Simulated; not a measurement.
# NiPt, a composed functional: a self-consistent calculation at fixed positions

Program: an electronic-structure code (development build), plane waves with its own PAW datasets. The cell is a known structure type with other elements put in, at an estimated volume. It was generated, and needn't be a real material.

## Input

Lengths are in Å, energies in eV and positions fractional. Keys for the starting density, mixing and convergence are left out.

```yaml
crystal:
  lattice:
    - [0.0, 2.323952, 2.323952]
    - [2.323952, 0.0, 2.323952]
    - [2.323952, 2.323952, 0.0]
  atoms:
    - { symbol: Ni, position: [0.0, 0.0, 0.0] }
    - { symbol: Pt, position: [0.5, 0.5, 0.5] }
kpoints:
  mp_grid: { grid: [7, 7, 7], shift: [0.0, 0.0, 0.0] }
magnetization:
  spin_polarized: false
scf:
  occupations: { method: gaussian, width: 0.0116 }
  lower_state_search: "off"
hamiltonian:
  pseudopotentials: { kind: paw }
  xc: { exchange: rpw86, correlation: pbe }
basis:
  ecutwfc: 420
```

## Result

- Free energy: -18466.3266 eV per cell, -9233.1633 eV per atom (its zero depends on the PAW datasets)
- Energy extrapolated to zero smearing: -18466.3261 eV per cell
- Valence electrons: 36
- k-points at the start of the run: 20
- Spin: not polarised

Electrons near each atom are the smooth valence density's integral over a sphere (radii in Å: Ni 1.38, Pt 1.40). The spheres may overlap, only waves up to 11 Å⁻¹ are summed, and the values aren't ionic charges.

| Atom | Electrons |
|---|---|
| Ni 1 | 18.59 |
| Pt 2 | 17.35 |

Long-wave Fourier components of the smooth valence density, as its integral over the cell times exp(-iG·r), in electrons:

| h k l | d, Å | Re | Im |
|---|---|---|---|
| 0 0 1 | 2.683 | 3.16 | 0.00 |
| 0 1 0 | 2.683 | 3.16 | 0.00 |
| 1 0 0 | 2.683 | 3.16 | 0.00 |
| 1 1 1 | 2.683 | 3.16 | 0.00 |
| 0 1 1 | 2.324 | 19.8 | 0.00 |
| 1 0 1 | 2.324 | 19.8 | 0.00 |
| 1 1 0 | 2.324 | 19.8 | 0.00 |
| 1 2 1 | 1.643 | 12.9 | 0.00 |
| 2 1 1 | 1.643 | 12.9 | 0.00 |
| 0 1 -1 | 1.643 | 12.9 | 0.00 |
| 1 0 -1 | 1.643 | 12.9 | 0.00 |
| 1 1 2 | 1.643 | 12.9 | 0.00 |
| 1 -1 0 | 1.643 | 12.9 | 0.00 |
| 0 1 2 | 1.401 | 4.45 | 0.00 |

This state isn't known to be the ground state.
